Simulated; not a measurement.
# Si2Ho, r2SCAN: a self-consistent calculation at fixed positions

Program: an electronic-structure code (development build), plane waves with its own PAW datasets. The cell is a slab in vacuum. It was generated, and needn't be a real material.

## Input

Lengths are in Å, energies in eV and positions fractional. Keys for the starting density, mixing and convergence are left out.

```yaml
crystal:
  lattice:
    - [4.157436, 0.0, 0.0]
    - [-0.054434, 3.777941, 0.0]
    - [0.0, 0.0, 19.15591877]
  atoms:
    - { symbol: Si, position: [0.46065, 0.52743, 0.49893718] }
    - { symbol: Si, position: [0.468656, 0.063792, 0.55627292] }
    - { symbol: Ho, position: [0.017467, 0.036992, 0.44372709] }
kpoints:
  mp_grid: { grid: [4, 5, 1], shift: [0.0, 0.0, 0.0] }
magnetization:
  spin_polarized: true
scf:
  occupations: { method: fermi_dirac }
hamiltonian:
  pseudopotentials: { kind: paw }
  xc: r2scan
efield:
  axis: 3
  dipole_correction: true
basis:
  ecutwfc: 500
```

## Result

- Free energy: -12608.4772 eV per cell, -4202.8257 eV per atom (its zero depends on the PAW datasets)
- Energy extrapolated to zero smearing: -12608.4174 eV per cell
- Valence electrons: 29
- k-points at the start of the run: 11
- Spin: collinear
- Total spin moment of the cell: about 4.1 μB

Electrons near each atom are the smooth valence density's integral over a sphere (radii in Å: Si 1.40, Ho 1.40). The spheres may overlap, only waves up to 11 Å⁻¹ are summed, and the values aren't ionic charges. The spin moments are the program's own, from other spheres that don't overlap.

| Atom | Electrons | Spin moment, μB |
|---|---|---|
| Si 1 | 3.68 | 0.00 |
| Si 2 | 3.49 | 0.04 |
| Ho 3 | 18.84 | 3.71 |

Long-wave Fourier components of the smooth valence density, as its integral over the cell times exp(-iG·r), in electrons:

| h k l | d, Å | Re | Im |
|---|---|---|---|
| 0 0 1 | 19.156 | -26.9 | -5.79 |
| 0 0 2 | 9.578 | 21.3 | 10.6 |
| 0 0 3 | 6.385 | -13.7 | -13.6 |
| 0 0 4 | 4.789 | 5.70 | 14.7 |
| 1 0 0 | 4.157 | 11.9 | -2.73 |
| 1 0 1 | 4.062 | -11.5 | -3.46 |
| 1 0 -1 | 4.062 | -10.5 | 8.57 |
| 0 0 5 | 3.831 | 1.39 | -13.7 |
| 1 0 2 | 3.813 | 9.53 | 8.87 |
| 1 0 -2 | 3.813 | 7.66 | -13.0 |
| 0 1 0 | 3.778 | 14.7 | -3.92 |
| 0 1 1 | 3.707 | -14.5 | -0.84 |
| 0 1 -1 | 3.707 | -12.6 | 8.12 |
| 0 1 2 | 3.514 | 12.3 | 5.47 |

This state isn't known to be the ground state. An open f shell has many self-consistent states, and a run often ends in a higher one.
